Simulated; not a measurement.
# B2Lu, BLYP: a self-consistent calculation at fixed positions

Program: an electronic-structure code (development build), plane waves with its own PAW datasets. The cell is strained, with displaced atoms. It was generated, and needn't be a real material.

## Input

Lengths are in Å, energies in eV and positions fractional. Keys for the starting density, mixing and convergence are left out.

```yaml
crystal:
  lattice:
    - [3.341731, -0.028219, -0.053176]
    - [-1.695304, 2.793722, 0.050013]
    - [-0.060747, 0.0309, 3.829824]
  atoms:
    - { symbol: B, position: [0.332204, 0.657093, 0.496908] }
    - { symbol: B, position: [0.710148, 0.310963, 0.463515] }
    - { symbol: Lu, position: [0.973451, 0.9276, 0.981153] }
kpoints:
  mp_grid: { grid: [6, 6, 5], shift: [0.0, 0.0, 0.0] }
magnetization:
  spin_polarized: false
scf:
  occupations: { method: fermi_dirac }
  lower_state_search: "off"
hamiltonian:
  pseudopotentials: { kind: paw }
  xc: blyp
basis:
  ecutwfc: 420
```

## Result

- Free energy: -15070.0699 eV per cell, -5023.3566 eV per atom (its zero depends on the PAW datasets)
- Energy extrapolated to zero smearing: -15070.0545 eV per cell
- Valence electrons: 31
- k-points at the start of the run: 92
- Spin: not polarised

Electrons near each atom are the smooth valence density's integral over a sphere (radii in Å: B 1.15, Lu 1.40). The spheres may overlap, only waves up to 11 Å⁻¹ are summed, and the values aren't ionic charges.

| Atom | Electrons |
|---|---|
| B 1 | 3.03 |
| B 2 | 3.04 |
| Lu 3 | 23.13 |

Long-wave Fourier components of the smooth valence density, as the integral over the cell of the density times exp(-iG·r), in electrons:

| h k l | d, Å | Re | Im |
|---|---|---|---|
| 0 0 1 | 3.828 | 15.5 | 1.83 |
| 1 -1 0 | 2.885 | 14.4 | -4.36 |
| 1 0 0 | 2.842 | 15.4 | 2.91 |
| 0 1 0 | 2.779 | 13.5 | 7.11 |
| 1 -1 -1 | 2.344 | 14.6 | -6.20 |
| 1 0 -1 | 2.302 | 14.7 | 0.57 |
| 0 1 1 | 2.266 | 12.4 | 7.77 |
| 1 -1 1 | 2.265 | 14.8 | -2.47 |
| 1 0 1 | 2.262 | 14.3 | 3.94 |
| 0 1 -1 | 2.232 | 14.0 | 4.56 |
| 0 0 2 | 1.914 | 12.3 | 2.99 |
| 2 -1 0 | 1.670 | 10.3 | -1.33 |
| 1 -2 0 | 1.632 | 7.43 | -6.66 |
| 1 -1 -2 | 1.622 | 8.14 | -4.73 |

This state isn't known to be the ground state.
